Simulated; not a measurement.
# Cu4S4As4, PBE: a self-consistent calculation at fixed positions

Program: an electronic-structure code (development build), plane waves with its own PAW datasets. The cell is a crystal's, with a point defect. It was generated, and needn't be a real material.

## Input

Lengths are in Å, energies in eV and positions fractional. Keys for the starting density, mixing and convergence are left out.

```yaml
crystal:
  lattice:
    - [11.222966, -0.200809, 0.155215]
    - [-0.09653, 5.424535, 0.142433]
    - [0.051269, 0.09787, 3.518182]
  atoms:
    - { symbol: Cu, position: [0.326339, 0.448352, 0.209338] }
    - { symbol: Cu, position: [0.676258, 0.555009, 0.730001] }
    - { symbol: Cu, position: [0.166935, 0.977181, 0.769512] }
    - { symbol: Cu, position: [0.814618, 0.060627, 0.223069] }
    - { symbol: S, position: [0.48261, 0.165661, 0.199968] }
    - { symbol: As, position: [0.507249, 0.858476, 0.7123] }
    - { symbol: As, position: [0.014247, 0.649936, 0.708667] }
    - { symbol: As, position: [0.988378, 0.33213, 0.27927] }
    - { symbol: S, position: [0.164229, 0.1752, 0.232907] }
    - { symbol: S, position: [0.835415, 0.827234, 0.725701] }
    - { symbol: As, position: [0.335043, 0.686536, 0.730571] }
    - { symbol: S, position: [0.666749, 0.309274, 0.250995] }
kpoints:
  mp_grid: { grid: [2, 4, 5], shift: [0.0, 0.5, 0.0] }
magnetization:
  spin_polarized: false
scf:
  occupations: { method: fermi_dirac }
  lower_state_search: "off"
hamiltonian:
  pseudopotentials: { kind: paw }
  xc: pbe
basis:
  ecutwfc: 420
```

## Result

- Free energy: -49531.6090 eV per cell, -4127.6341 eV per atom (its zero depends on the PAW datasets)
- Energy extrapolated to zero smearing: -49531.5583 eV per cell
- Valence electrons: 160
- k-points at the start of the run: 20
- Spin: not polarised

Electrons near each atom are the smooth valence density's integral over a sphere (radii in Å: Cu 1.40, S 1.32, As 1.40). The spheres may overlap, only waves up to 11 Å⁻¹ are summed, and the values aren't ionic charges.

| Atom | Electrons |
|---|---|
| Cu 1 | 19.07 |
| Cu 2 | 18.85 |
| Cu 3 | 19.19 |
| Cu 4 | 19.04 |
| S 5 | 5.38 |
| As 6 | 14.30 |
| As 7 | 14.22 |
| As 8 | 14.29 |
| S 9 | 5.89 |
| S 10 | 5.63 |
| As 11 | 14.79 |
| S 12 | 5.60 |

Long-wave Fourier components of the smooth valence density, as its integral over the cell times exp(-iG·r), in electrons:

| h k l | d, Å | Re | Im |
|---|---|---|---|
| 1 0 0 | 11.214 | 4.09 | -6.68 |
| 2 0 0 | 5.607 | -11.1 | 4.79 |
| 0 1 0 | 5.416 | -5.52 | 9.43 |
| 1 -1 0 | 4.949 | 5.21 | 15.3 |
| 1 1 0 | 4.808 | 16.7 | -8.97 |
| 2 -1 0 | 3.969 | -3.86 | -10.3 |
| 2 1 0 | 3.825 | -0.97 | -1.70 |
| 3 0 0 | 3.738 | 16.0 | -6.69 |
| 0 0 1 | 3.513 | -1.41 | 15.7 |
| 1 0 1 | 3.381 | 6.40 | -14.2 |
| 1 0 -1 | 3.324 | -9.26 | 5.98 |
| 3 -1 0 | 3.131 | -83.5 | -6.84 |
| 3 1 0 | 3.025 | -77.9 | 1.01 |
| 0 1 1 | 3.024 | -55.3 | -5.28 |

This state isn't known to be the ground state.
